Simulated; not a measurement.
# SiP2, r2SCAN: a self-consistent calculation at fixed positions

Program: an electronic-structure code (development build), plane waves with its own PAW datasets. The cell is a known structure type with other elements put in, then strained and with its atoms displaced. It was generated, and needn't be a real material.

## Input

Lengths are in Å, energies in eV and positions fractional. Keys for the starting density, mixing and convergence are left out.

```yaml
crystal:
  lattice:
    - [-0.033414, 3.261165, 3.219249]
    - [3.237485, -0.019688, 3.205523]
    - [3.235827, 3.245781, -0.018031]
  atoms:
    - { symbol: Si, position: [0.060941, 0.945522, 0.972458] }
    - { symbol: P, position: [0.210781, 0.253197, 0.272784] }
    - { symbol: P, position: [0.748572, 0.731676, 0.690101] }
kpoints:
  mp_grid: { grid: [5, 5, 5], shift: [0.0, 0.5, 0.5] }
magnetization:
  spin_polarized: false
scf:
  occupations: { method: fermi_dirac }
  lower_state_search: "off"
hamiltonian:
  pseudopotentials: { kind: paw }
  xc: r2scan
basis:
  ecutwfc: 500
```

## Result

- Free energy: -2154.2344 eV per cell, -718.0781 eV per atom (its zero depends on the PAW datasets)
- Energy extrapolated to zero smearing: -2154.1967 eV per cell
- Valence electrons: 14
- k-points at the start of the run: 63
- Spin: not polarised

Electrons near each atom are the smooth valence density's integral over a sphere (radii in Å: Si 1.40, P 1.39). The spheres may overlap, only waves up to 11 Å⁻¹ are summed, and the values aren't ionic charges.

| Atom | Electrons |
|---|---|
| Si 1 | 2.90 |
| P 2 | 4.05 |
| P 3 | 4.03 |

Long-wave Fourier components of the smooth valence density, as its integral over the cell times exp(-iG·r), in electrons:

| h k l | d, Å | Re | Im |
|---|---|---|---|
| 1 0 0 | 3.772 | 2.12 | -0.53 |
| 0 1 0 | 3.751 | 1.20 | 0.53 |
| 0 0 1 | 3.749 | 0.33 | 0.14 |
| 1 1 1 | 3.721 | 2.57 | 0.53 |
| 1 0 1 | 3.263 | -2.64 | -1.22 |
| 0 1 1 | 3.253 | -2.68 | 0.00 |
| 1 1 0 | 3.221 | -2.66 | -0.72 |
| 1 -1 0 | 2.316 | 1.60 | -0.08 |
| 1 0 -1 | 2.300 | 1.45 | -0.14 |
| 0 1 -1 | 2.294 | 1.54 | -0.04 |
| 1 1 2 | 2.292 | 1.33 | 0.54 |
| 2 1 1 | 2.291 | 1.50 | 0.48 |
| 1 2 1 | 2.278 | 1.41 | 0.53 |
| 2 0 1 | 1.972 | -0.07 | 0.01 |

This state isn't known to be the ground state.
